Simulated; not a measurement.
# Cu2Ir4S8, PBE: a self-consistent calculation at fixed positions

Program: an electronic-structure code (development build), plane waves with its own PAW datasets. The cell is strained, with displaced atoms. It was generated, and needn't be a real material.

## Input

Lengths are in Å, energies in eV and positions fractional. Keys for the starting density, mixing and convergence are left out.

```yaml
crystal:
  lattice:
    - [0.126718, 4.83099, 5.06754]
    - [4.996609, 0.039407, 5.15485]
    - [4.920584, 4.842276, 0.115432]
  atoms:
    - { symbol: Cu, position: [0.943895, 0.009502, 0.972444] }
    - { symbol: Cu, position: [0.207202, 0.244727, 0.272297] }
    - { symbol: Ir, position: [0.655485, 0.650904, 0.580724] }
    - { symbol: Ir, position: [0.139248, 0.641506, 0.577286] }
    - { symbol: Ir, position: [0.662358, 0.655828, 0.096975] }
    - { symbol: Ir, position: [0.638329, 0.116577, 0.642404] }
    - { symbol: S, position: [0.357951, 0.355009, 0.431528] }
    - { symbol: S, position: [0.412586, 0.847792, 0.85648] }
    - { symbol: S, position: [0.388503, 0.37979, 0.845641] }
    - { symbol: S, position: [0.855719, 0.470587, 0.813042] }
    - { symbol: S, position: [0.861227, 0.359093, 0.403259] }
    - { symbol: S, position: [0.894219, 0.82513, 0.867255] }
    - { symbol: S, position: [0.360655, 0.835865, 0.427397] }
    - { symbol: S, position: [0.859656, 0.862607, 0.373107] }
kpoints:
  mp_grid: { grid: [3, 3, 3], shift: [0.0, 0.0, 0.5] }
magnetization:
  spin_polarized: false
scf:
  occupations: { method: fermi_dirac }
  lower_state_search: "off"
hamiltonian:
  pseudopotentials: { kind: paw }
  xc: pbe
basis:
  ecutwfc: 420
```

## Result

- Free energy: -68207.8024 eV per cell, -4871.9859 eV per atom (its zero depends on the PAW datasets)
- Energy extrapolated to zero smearing: -68207.6995 eV per cell
- Valence electrons: 154
- k-points at the start of the run: 14
- Spin: not polarised

Electrons near each atom are the smooth valence density's integral over a sphere (radii in Å: Cu 1.40, Ir 1.40, S 1.32). The spheres may overlap, only waves up to 11 Å⁻¹ are summed, and the values aren't ionic charges.

| Atom | Electrons |
|---|---|
| Cu 1 | 18.72 |
| Cu 2 | 19.01 |
| Ir 3 | 16.81 |
| Ir 4 | 16.63 |
| Ir 5 | 16.33 |
| Ir 6 | 16.19 |
| S 7 | 5.58 |
| S 8 | 5.48 |
| S 9 | 5.44 |
| S 10 | 5.89 |
| S 11 | 5.89 |
| S 12 | 6.26 |
| S 13 | 5.86 |
| S 14 | 5.82 |

Long-wave Fourier components of the smooth valence density, as its integral over the cell times exp(-iG·r), in electrons:

| h k l | d, Å | Re | Im |
|---|---|---|---|
| 1 1 1 | 5.786 | -10.4 | 6.14 |
| 0 1 0 | 5.723 | -0.46 | 11.0 |
| 0 0 1 | 5.613 | -12.9 | 7.70 |
| 1 0 0 | 5.594 | 4.34 | 14.3 |
| 1 1 0 | 5.050 | -9.64 | 2.25 |
| 0 1 1 | 4.892 | 3.58 | 3.72 |
| 1 0 1 | 4.817 | -5.35 | 5.55 |
| 1 2 1 | 3.587 | 29.9 | 9.67 |
| 2 1 1 | 3.495 | 23.3 | 13.9 |
| 0 1 -1 | 3.476 | 30.5 | -3.05 |
| 1 1 2 | 3.450 | 26.9 | 8.85 |
| 1 0 -1 | 3.444 | 29.5 | 15.1 |
| 1 -1 0 | 3.415 | 29.8 | 8.51 |
| 2 2 1 | 3.065 | 30.1 | -16.0 |

This state isn't known to be the ground state.
